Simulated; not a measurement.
# La2Na6Mn2, PBE: a self-consistent calculation at fixed positions

Program: an electronic-structure code (development build), plane waves with its own PAW datasets. The cell is a known structure type with other elements put in, at an estimated volume. It was generated, and needn't be a real material.

## Input

Lengths are in Å, energies in eV and positions fractional. Keys for the starting density, mixing and convergence are left out.

```yaml
crystal:
  lattice:
    - [3.264128, 1.88454, 5.251907]
    - [-3.264128, 1.88454, 5.251907]
    - [0.0, -3.769092, 5.251907]
  atoms:
    - { symbol: La, position: [0.75, 0.75, 0.75] }
    - { symbol: La, position: [0.25, 0.25, 0.25] }
    - { symbol: Na, position: [0.8067, 0.6933, 0.25] }
    - { symbol: Na, position: [0.25, 0.8067, 0.6933] }
    - { symbol: Na, position: [0.6933, 0.25, 0.8067] }
    - { symbol: Na, position: [0.1933, 0.3067, 0.75] }
    - { symbol: Na, position: [0.75, 0.1933, 0.3067] }
    - { symbol: Na, position: [0.3067, 0.75, 0.1933] }
    - { symbol: Mn, position: [0.0, 0.0, 0.0] }
    - { symbol: Mn, position: [0.5, 0.5, 0.5] }
kpoints:
  mp_grid: { grid: [4, 4, 4], shift: [0.5, 0.5, 0.5] }
magnetization:
  spin_polarized: false
scf:
  occupations: { method: fermi_dirac }
  lower_state_search: "off"
hamiltonian:
  pseudopotentials: { kind: paw }
  xc: pbe
basis:
  ecutwfc: 420
```

## Result

- Free energy: -29198.9149 eV per cell, -2919.8915 eV per atom (its zero depends on the PAW datasets)
- Energy extrapolated to zero smearing: -29198.6928 eV per cell
- Valence electrons: 106
- k-points at the start of the run: 10
- Spin: not polarised

Electrons near each atom are the smooth valence density's integral over a sphere (radii in Å: La 1.40, Na 1.40, Mn 1.40). The spheres may overlap, only waves up to 11 Å⁻¹ are summed, and the values aren't ionic charges.

| Atom | Electrons |
|---|---|
| La 1 | 8.26 |
| La 2 | 8.26 |
| Na 3 | 8.83 |
| Na 4 | 8.83 |
| Na 5 | 8.83 |
| Na 6 | 8.83 |
| Na 7 | 8.83 |
| Na 8 | 8.83 |
| Mn 9 | 14.47 |
| Mn 10 | 14.47 |

Long-wave Fourier components of the smooth valence density, as its integral over the cell times exp(-iG·r), in electrons:

| h k l | d, Å | Re | Im |
|---|---|---|---|
| 1 0 1 | 4.593 | 25.4 | 0.00 |
| 0 1 1 | 4.593 | 25.4 | 0.00 |
| 1 1 0 | 4.593 | 25.4 | 0.00 |
| 1 -1 0 | 3.264 | 15.6 | 0.00 |
| 0 1 -1 | 3.264 | 15.6 | 0.00 |
| 1 0 -1 | 3.264 | 15.6 | 0.00 |
| 2 1 1 | 3.232 | 18.7 | 0.00 |
| 1 1 2 | 3.232 | 18.7 | 0.00 |
| 1 2 1 | 3.232 | 18.7 | 0.00 |
| 2 0 1 | 2.772 | 17.1 | 0.00 |
| 0 2 1 | 2.772 | -17.1 | 0.00 |
| 1 0 2 | 2.772 | -17.1 | 0.00 |
| 2 1 0 | 2.772 | -17.1 | 0.00 |
| 0 1 2 | 2.772 | 17.1 | 0.00 |

This state isn't known to be the ground state.
